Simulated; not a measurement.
# Sr6F6Cl6, PBE: a self-consistent calculation at fixed positions

Program: an electronic-structure code (development build), plane waves with its own PAW datasets. The cell is a slab in vacuum. It was generated, and needn't be a real material.

## Input

Lengths are in Å, energies in eV and positions fractional. Keys for the starting density, mixing and convergence are left out.

```yaml
crystal:
  lattice:
    - [7.124516, 0.0, 0.0]
    - [0.001778, -4.232442, 0.0]
    - [0.0, 0.0, 24.81735834]
  atoms:
    - { symbol: Sr, position: [0.191289, 0.266841, 0.37698577] }
    - { symbol: Sr, position: [0.192817, 0.257105, 0.54345516] }
    - { symbol: Sr, position: [0.190797, 0.255308, 0.70849995] }
    - { symbol: Sr, position: [0.791377, 0.77958, 0.28446038] }
    - { symbol: Sr, position: [0.780508, 0.787614, 0.4687797] }
    - { symbol: Sr, position: [0.826045, 0.76058, 0.62661071] }
    - { symbol: F, position: [0.007714, 0.256168, 0.28775278] }
    - { symbol: F, position: [0.026914, 0.220129, 0.45830684] }
    - { symbol: F, position: [0.989015, 0.234099, 0.63053959] }
    - { symbol: F, position: [0.981892, 0.72248, 0.36756678] }
    - { symbol: F, position: [0.029427, 0.770925, 0.54205639] }
    - { symbol: F, position: [0.983241, 0.750964, 0.71553962] }
    - { symbol: Cl, position: [0.643732, 0.263666, 0.37246705] }
    - { symbol: Cl, position: [0.617175, 0.23164, 0.54312109] }
    - { symbol: Cl, position: [0.660504, 0.247468, 0.71170404] }
    - { symbol: Cl, position: [0.37362, 0.756326, 0.29167] }
    - { symbol: Cl, position: [0.377672, 0.709695, 0.46317129] }
    - { symbol: Cl, position: [0.345762, 0.740885, 0.6261625] }
kpoints:
  mp_grid: { grid: [3, 4, 1], shift: [0.0, 0.5, 0.0] }
magnetization:
  spin_polarized: false
scf:
  occupations: { method: fermi_dirac }
hamiltonian:
  pseudopotentials: { kind: paw }
  xc: pbe
basis:
  ecutwfc: 420
efield:
  axis: 3
  dipole_correction: true
```

## Result

- Free energy: -32630.3104 eV per cell, -1812.7950 eV per atom (its zero depends on the PAW datasets)
- Energy extrapolated to zero smearing: -32630.3104 eV per cell
- Valence electrons: 144
- k-points at the start of the run: 6
- Spin: not polarised

Electrons near each atom are the smooth valence density's integral over a sphere (radii in Å: Sr 1.40, F 0.96, Cl 1.28). The spheres may overlap, only waves up to 11 Å⁻¹ are summed, and the values aren't ionic charges.

| Atom | Electrons |
|---|---|
| Sr 1 | 7.99 |
| Sr 2 | 8.04 |
| Sr 3 | 7.94 |
| Sr 4 | 7.94 |
| Sr 5 | 7.96 |
| Sr 6 | 8.02 |
| F 7 | 6.67 |
| F 8 | 6.72 |
| F 9 | 6.74 |
| F 10 | 6.70 |
| F 11 | 6.73 |
| F 12 | 6.68 |
| Cl 13 | 6.21 |
| Cl 14 | 6.25 |
| Cl 15 | 6.19 |
| Cl 16 | 6.20 |
| Cl 17 | 6.26 |
| Cl 18 | 6.23 |

Long-wave Fourier components of the smooth valence density, as its integral over the cell times exp(-iG·r), in electrons:

| h k l | d, Å | Re | Im |
|---|---|---|---|
| 0 0 1 | 24.817 | -90.4 | 0.99 |
| 0 0 2 | 12.409 | -1.97 | -1.88 |
| 0 0 3 | 8.273 | 29.5 | 2.16 |
| 1 0 0 | 7.125 | 32.3 | -0.04 |
| 1 0 1 | 6.848 | -17.0 | 4.75 |
| 1 0 -1 | 6.848 | -21.8 | -1.06 |
| 0 0 4 | 6.204 | 5.06 | -1.64 |
| 1 0 2 | 6.178 | -3.84 | -6.35 |
| 1 0 -2 | 6.178 | -2.59 | -1.23 |
| 1 0 3 | 5.398 | 8.29 | 2.09 |
| 1 0 -3 | 5.398 | 11.9 | 1.60 |
| 0 0 5 | 4.963 | -23.2 | 0.93 |
| 1 0 4 | 4.679 | -1.98 | 2.01 |
| 1 0 -4 | 4.679 | -0.11 | 0.80 |

This state isn't known to be the ground state.
